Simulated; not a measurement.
# Sr2Cr2F8, a composed functional: a self-consistent calculation at fixed positions

Program: an electronic-structure code (development build), plane waves with its own PAW datasets. The cell is a known structure type with other elements put in, at an estimated volume. It was generated, and needn't be a real material.

## Input

Lengths are in Å, energies in eV and positions fractional. Keys for the starting density, mixing and convergence are left out.

```yaml
crystal:
  lattice:
    - [0.0, 5.51595568, 0.0]
    - [5.51595568, 0.0, 0.0]
    - [2.75797784, 2.75797784, -6.1512467]
  atoms:
    - { symbol: Sr, position: [0.875, 0.625, 0.75] }
    - { symbol: Sr, position: [0.125, 0.375, 0.25] }
    - { symbol: Cr, position: [0.375, 0.125, 0.75] }
    - { symbol: Cr, position: [0.625, 0.875, 0.25] }
    - { symbol: F, position: [0.1579, 0.2806, 0.9134] }
    - { symbol: F, position: [0.7806, 0.9287, 0.4134] }
    - { symbol: F, position: [0.4287, 0.806, 0.9134] }
    - { symbol: F, position: [0.306, 0.6579, 0.4134] }
    - { symbol: F, position: [0.8421, 0.7194, 0.0866] }
    - { symbol: F, position: [0.2194, 0.0713, 0.5866] }
    - { symbol: F, position: [0.5713, 0.194, 0.0866] }
    - { symbol: F, position: [0.694, 0.3421, 0.5866] }
kpoints:
  mp_grid: { grid: [4, 4, 3], shift: [0.5, 0.5, 0.5] }
magnetization:
  spin_polarized: false
scf:
  occupations: { method: fermi_dirac }
  lower_state_search: "off"
hamiltonian:
  pseudopotentials: { kind: paw }
  xc: { exchange: { rpw86: 0.29, rpbe: 0.71 }, correlation: lyp }
basis:
  ecutwfc: 420
```

## Result

- Free energy: -20406.8313 eV per cell, -1700.5693 eV per atom (its zero depends on the PAW datasets)
- Energy extrapolated to zero smearing: -20406.7596 eV per cell
- Valence electrons: 104
- k-points at the start of the run: 24
- Spin: not polarised

Electrons near each atom are the smooth valence density's integral over a sphere (radii in Å: Sr 1.40, Cr 1.40, F 0.96). The spheres may overlap, only waves up to 11 Å⁻¹ are summed, and the values aren't ionic charges.

| Atom | Electrons |
|---|---|
| Sr 1 | 7.94 |
| Sr 2 | 7.94 |
| Cr 3 | 14.74 |
| Cr 4 | 14.74 |
| F 5 | 6.76 |
| F 6 | 6.76 |
| F 7 | 6.76 |
| F 8 | 6.76 |
| F 9 | 6.76 |
| F 10 | 6.76 |
| F 11 | 6.76 |
| F 12 | 6.76 |

Long-wave Fourier components of the smooth valence density, as its integral over the cell times exp(-iG·r), in electrons:

| h k l | d, Å | Re | Im |
|---|---|---|---|
| 0 1 0 | 5.033 | 13.3 | 0.00 |
| 0 1 1 | 5.033 | 13.3 | 0.00 |
| 1 0 0 | 5.033 | -13.3 | 0.00 |
| 1 0 1 | 5.033 | 13.3 | 0.00 |
| 1 1 0 | 3.294 | -31.3 | 0.00 |
| 1 1 2 | 3.294 | 31.3 | 0.00 |
| 1 -1 1 | 3.294 | 31.3 | 0.00 |
| 1 -1 -1 | 3.294 | -31.3 | 0.00 |
| 0 1 2 | 3.291 | -16.6 | 0.00 |
| 0 1 -1 | 3.291 | -16.6 | 0.00 |
| 1 0 2 | 3.291 | 16.6 | 0.00 |
| 1 0 -1 | 3.291 | -16.6 | 0.00 |
| 0 0 2 | 3.076 | -7.83 | 0.00 |
| 0 2 1 | 2.758 | 2.79 | 0.00 |

This state isn't known to be the ground state.
